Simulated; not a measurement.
# Cs4F7BO2Te2, PBE: a self-consistent calculation at fixed positions

Program: an electronic-structure code (development build), plane waves with its own PAW datasets. The cell is a crystal's, with a point defect. It was generated, and needn't be a real material.

## Input

Lengths are in Å, energies in eV and positions fractional. Keys for the starting density, mixing and convergence are left out.

```yaml
crystal:
  lattice:
    - [6.849018, 0.010149, -0.007479]
    - [3.413413, -7.452873, -0.008097]
    - [0.008011, -0.004268, -7.347927]
  atoms:
    - { symbol: Cs, position: [0.568981, 0.868278, 0.75435] }
    - { symbol: Cs, position: [0.427782, 0.139293, 0.257229] }
    - { symbol: F, position: [0.122157, 0.218336, 0.940709] }
    - { symbol: F, position: [0.870185, 0.78924, 0.463888] }
    - { symbol: F, position: [0.332373, 0.787434, 0.04146] }
    - { symbol: F, position: [0.668297, 0.207084, 0.555732] }
    - { symbol: B, position: [0.866263, 0.784771, 0.042423] }
    - { symbol: F, position: [0.100889, 0.243265, 0.558956] }
    - { symbol: F, position: [0.667041, 0.221722, 0.942039] }
    - { symbol: F, position: [0.339004, 0.787402, 0.452813] }
    - { symbol: Cs, position: [0.243179, 0.510692, 0.749916] }
    - { symbol: Cs, position: [0.765831, 0.484507, 0.263389] }
    - { symbol: O, position: [0.768205, 0.465062, 0.740941] }
    - { symbol: O, position: [0.213853, 0.563782, 0.251366] }
    - { symbol: Te, position: [0.891028, 0.232096, 0.752075] }
    - { symbol: Te, position: [0.113952, 0.787309, 0.246123] }
kpoints:
  mp_grid: { grid: [3, 3, 3], shift: [0.0, 0.5, 0.5] }
magnetization:
  spin_polarized: false
scf:
  occupations: { method: fermi_dirac }
hamiltonian:
  pseudopotentials: { kind: paw }
  xc: pbe
basis:
  ecutwfc: 420
```

## Result

- Free energy: -43593.9184 eV per cell, -2724.6199 eV per atom (its zero depends on the PAW datasets)
- Energy extrapolated to zero smearing: -43593.7959 eV per cell
- Valence electrons: 132
- k-points at the start of the run: 14
- Spin: not polarised

Electrons near each atom are the smooth valence density's integral over a sphere (radii in Å: Cs 1.40, F 0.96, B 1.15, O 0.95, Te 1.40). The spheres may overlap, only waves up to 11 Å⁻¹ are summed, and the values aren't ionic charges.

| Atom | Electrons |
|---|---|
| Cs 1 | 6.71 |
| Cs 2 | 6.69 |
| F 3 | 6.70 |
| F 4 | 6.65 |
| F 5 | 6.67 |
| F 6 | 6.68 |
| B 7 | 2.28 |
| F 8 | 6.71 |
| F 9 | 6.69 |
| F 10 | 6.67 |
| Cs 11 | 6.68 |
| Cs 12 | 6.68 |
| O 13 | 5.78 |
| O 14 | 5.86 |
| Te 15 | 14.68 |
| Te 16 | 14.88 |

Long-wave Fourier components of the smooth valence density, as its integral over the cell times exp(-iG·r), in electrons:

| h k l | d, Å | Re | Im |
|---|---|---|---|
| 0 1 0 | 7.458 | -0.98 | -3.90 |
| 0 0 1 | 7.348 | -4.77 | 3.80 |
| 1 0 0 | 6.231 | 14.4 | -2.09 |
| 1 1 0 | 6.217 | 17.2 | -5.34 |
| 0 1 1 | 5.237 | 33.3 | -4.83 |
| 0 1 -1 | 5.231 | -33.0 | -1.97 |
| 1 0 1 | 4.756 | -25.7 | -3.58 |
| 1 1 1 | 4.752 | 23.1 | -5.57 |
| 1 0 -1 | 4.749 | 19.8 | -5.55 |
| 1 1 -1 | 4.740 | -16.7 | -1.17 |
| 1 -1 0 | 4.029 | -27.5 | 3.16 |
| 1 2 0 | 4.018 | -17.2 | 4.47 |
| 0 2 0 | 3.729 | -44.6 | 2.39 |
| 0 0 2 | 3.674 | -12.9 | 2.88 |

This state isn't known to be the ground state.
